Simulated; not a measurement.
# OCH4, r2SCAN: a self-consistent calculation at fixed positions

Program: an electronic-structure code (development build), plane waves with its own PAW datasets. The system is an isolated atom, molecule or cluster in a periodic box.

## Input

Lengths are in Å, energies in eV and positions fractional. Keys for the starting density, mixing and convergence are left out.

```yaml
crystal:
  lattice:
    - [13.461996, 0.0, 0.0]
    - [0.0, 12.390547, 0.0]
    - [0.0, 0.0, 12.53143]
  atoms:
    - { symbol: O, position: [0.456554252, 0.431424088, 0.426573889] }
    - { symbol: C, position: [0.531858446, 0.483102553, 0.489085538] }
    - { symbol: H, position: [0.397086788, 0.441561173, 0.468525172] }
    - { symbol: H, position: [0.534539267, 0.568575912, 0.468323532] }
    - { symbol: H, position: [0.602913212, 0.45077578, 0.474800628] }
    - { symbol: H, position: [0.515286091, 0.472382545, 0.573426111] }
kpoints:
  mp_grid: { grid: [1, 1, 1], shift: [0.0, 0.0, 0.0] }
magnetization:
  spin_polarized: false
scf:
  occupations: { method: fermi_dirac }
  lower_state_search: "off"
hamiltonian:
  pseudopotentials: { kind: paw }
  xc: r2scan
basis:
  ecutwfc: 500
```

## Result

- Free energy: -883.7870 eV per cell, -147.2978 eV per atom (its zero depends on the PAW datasets)
- Energy extrapolated to zero smearing: -883.7870 eV per cell
- Valence electrons: 14
- k-points at the start of the run: 1
- Spin: not polarised

Electrons near each atom are the smooth valence density's integral over a sphere (radii in Å: O 0.95, C 1.06, H 0.66). The spheres may overlap, only waves up to 11 Å⁻¹ are summed, and the values aren't ionic charges.

| Atom | Electrons |
|---|---|
| O 1 | 5.97 |
| C 2 | 4.78 |
| H 3 | 1.07 |
| H 4 | 0.89 |
| H 5 | 0.94 |
| H 6 | 0.90 |

Long-wave Fourier components of the smooth valence density, as its integral over the cell times exp(-iG·r), in electrons:

| h k l | d, Å | Re | Im |
|---|---|---|---|
| 1 0 0 | 13.462 | -13.0 | -0.51 |
| 0 0 1 | 12.531 | -12.8 | -3.13 |
| 0 1 0 | 12.390 | -12.8 | -3.34 |
| 1 0 1 | 9.172 | 11.2 | 3.23 |
| 1 0 -1 | 9.172 | 12.7 | -2.57 |
| 1 1 0 | 9.117 | 11.3 | 3.44 |
| 1 -1 0 | 9.117 | 12.6 | -2.71 |
| 0 1 1 | 8.811 | 10.6 | 5.74 |
| 0 1 -1 | 8.811 | 12.9 | 0.20 |
| 1 1 1 | 7.372 | -8.70 | -5.18 |
| 1 1 -1 | 7.372 | -12.1 | -0.71 |
| 1 -1 1 | 7.372 | -12.0 | -0.38 |
| 1 -1 -1 | 7.372 | -11.1 | 5.41 |
| 2 0 0 | 6.731 | 10.5 | 0.98 |

This state isn't known to be the ground state.
